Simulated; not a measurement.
# Mo2Sb2, PBE +U: a self-consistent calculation at fixed positions

Program: an electronic-structure code (development build), plane waves with its own PAW datasets. The cell is a known structure type with other elements put in, at an estimated volume. It was generated, and needn't be a real material.

## Input

Lengths are in Å, energies in eV and positions fractional. Keys for the starting density, mixing and convergence are left out.

```yaml
crystal:
  lattice:
    - [5.8672682, 2.9336341, 2.9336341]
    - [2.9336341, 5.8672682, 2.9336341]
    - [2.9336341, 2.9336341, 5.8672682]
  atoms:
    - { symbol: Mo, position: [0.0, 0.0, 0.0], spin: 3.0 }
    - { symbol: Mo, position: [0.5, 0.5, 0.5], spin: 3.0 }
    - { symbol: Sb, position: [0.25, 0.25, 0.25] }
    - { symbol: Sb, position: [0.75, 0.75, 0.75] }
kpoints:
  mp_grid: { grid: [5, 5, 5], shift: [0.0, 0.0, 0.0] }
magnetization:
  spin_polarized: true
scf:
  occupations: { method: fermi_dirac }
hamiltonian:
  pseudopotentials: { kind: paw }
  xc: pbe
  hubbard:
    projectors: all-electron-ortho-atomic
    sites: [{ species: Mo, l: d, u_eff: 1.67 }]
basis:
  ecutwfc: 420
```

## Result

- Free energy: -22875.1628 eV per cell, -5718.7907 eV per atom (its zero depends on the PAW datasets)
- Energy extrapolated to zero smearing: -22875.1401 eV per cell
- Valence electrons: 58
- k-points at the start of the run: 19
- Spin: collinear
- Total spin moment of the cell: about 6.0 μB

Electrons near each atom are the smooth valence density's integral over a sphere (radii in Å: Mo 1.40, Sb 1.40). The spheres may overlap, only waves up to 11 Å⁻¹ are summed, and the values aren't ionic charges. The spin moments are the program's own, from other spheres that don't overlap.

| Atom | Electrons | Spin moment, μB |
|---|---|---|
| Mo 1 | 12.34 | 2.68 |
| Mo 2 | 12.34 | 2.68 |
| Sb 3 | 13.19 | -0.17 |
| Sb 4 | 13.19 | -0.17 |

Long-wave Fourier components of the smooth valence density, as its integral over the cell times exp(-iG·r), in electrons:

| h k l | d, Å | Re | Im |
|---|---|---|---|
| 1 0 1 | 3.388 | -2.26 | 0.00 |
| 1 1 0 | 3.388 | -2.26 | 0.00 |
| 0 1 1 | 3.388 | -2.26 | 0.00 |
| 2 2 2 | 3.388 | -2.26 | 0.00 |
| 1 1 2 | 2.934 | 32.4 | 0.00 |
| 2 1 1 | 2.934 | 32.4 | 0.00 |
| 1 2 1 | 2.934 | 32.4 | 0.00 |
| 3 2 3 | 2.074 | 21.6 | 0.00 |
| 0 1 -1 | 2.074 | 21.6 | 0.00 |
| 1 0 -1 | 2.074 | 21.6 | 0.00 |
| 1 -1 0 | 2.074 | 21.6 | 0.00 |
| 2 3 3 | 2.074 | 21.6 | 0.00 |
| 3 3 2 | 2.074 | 21.6 | 0.00 |
| 0 0 2 | 1.769 | -3.03 | 0.00 |

This state isn't known to be the ground state.
